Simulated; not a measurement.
# Sr4I4Br4, r2SCAN: a self-consistent calculation at fixed positions

Program: an electronic-structure code (development build), plane waves with its own PAW datasets. The cell is a known structure type with other elements put in, then strained and with its atoms displaced. It was generated, and needn't be a real material.

## Input

Lengths are in Å, energies in eV and positions fractional. Keys for the starting density, mixing and convergence are left out.

```yaml
crystal:
  lattice:
    - [8.488158, 0.033772, -0.071994]
    - [0.019122, 4.823286, 0.026671]
    - [-0.084262, 0.055132, 9.793349]
  atoms:
    - { symbol: Sr, position: [0.724728, 0.739864, 0.36694] }
    - { symbol: Sr, position: [0.775657, 0.25911, 0.883208] }
    - { symbol: Sr, position: [0.222763, 0.739963, 0.130722] }
    - { symbol: Sr, position: [0.274508, 0.253859, 0.635536] }
    - { symbol: I, position: [0.033641, 0.22911, 0.318567] }
    - { symbol: I, position: [0.467588, 0.715559, 0.839631] }
    - { symbol: I, position: [0.524165, 0.276081, 0.16265] }
    - { symbol: I, position: [0.977835, 0.752694, 0.664726] }
    - { symbol: Br, position: [0.624497, 0.270965, 0.563934] }
    - { symbol: Br, position: [0.86764, 0.754393, 0.070551] }
    - { symbol: Br, position: [0.137848, 0.24048, 0.927767] }
    - { symbol: Br, position: [0.35402, 0.756121, 0.44123] }
kpoints:
  mp_grid: { grid: [2, 4, 2], shift: [0.5, 0.5, 0.5] }
magnetization:
  spin_polarized: false
scf:
  occupations: { method: fermi_dirac }
  lower_state_search: "off"
hamiltonian:
  pseudopotentials: { kind: paw }
  xc: r2scan
basis:
  ecutwfc: 500
```

## Result

- Free energy: -55530.0416 eV per cell, -4627.5035 eV per atom (its zero depends on the PAW datasets)
- Energy extrapolated to zero smearing: -55530.0416 eV per cell
- Valence electrons: 136
- k-points at the start of the run: 8
- Spin: not polarised

Electrons near each atom are the smooth valence density's integral over a sphere (radii in Å: Sr 1.40, I 1.40, Br 1.40). The spheres may overlap, only waves up to 11 Å⁻¹ are summed, and the values aren't ionic charges.

| Atom | Electrons |
|---|---|
| Sr 1 | 7.92 |
| Sr 2 | 7.93 |
| Sr 3 | 7.95 |
| Sr 4 | 7.95 |
| I 5 | 15.16 |
| I 6 | 15.16 |
| I 7 | 15.16 |
| I 8 | 15.15 |
| Br 9 | 6.17 |
| Br 10 | 6.19 |
| Br 11 | 6.18 |
| Br 12 | 6.17 |

Long-wave Fourier components of the smooth valence density, as its integral over the cell times exp(-iG·r), in electrons:

| h k l | d, Å | Re | Im |
|---|---|---|---|
| 0 0 1 | 9.792 | 2.53 | -1.10 |
| 1 0 0 | 8.487 | 0.20 | -2.67 |
| 1 0 -1 | 6.468 | -12.7 | 1.48 |
| 1 0 1 | 6.359 | -10.5 | -0.16 |
| 0 0 2 | 4.896 | -15.3 | -1.66 |
| 0 1 0 | 4.823 | -4.64 | 0.01 |
| 0 1 1 | 4.346 | -21.5 | -3.61 |
| 0 1 -1 | 4.307 | 15.8 | 0.24 |
| 1 0 -2 | 4.273 | 3.39 | 3.38 |
| 2 0 0 | 4.244 | 22.1 | -0.81 |
| 1 0 2 | 4.210 | -10.1 | 0.58 |
| 1 1 0 | 4.208 | 7.14 | 0.11 |
| 1 -1 0 | 4.179 | 7.21 | -2.06 |
| 2 0 -1 | 3.918 | 14.4 | 1.23 |

This state isn't known to be the ground state.
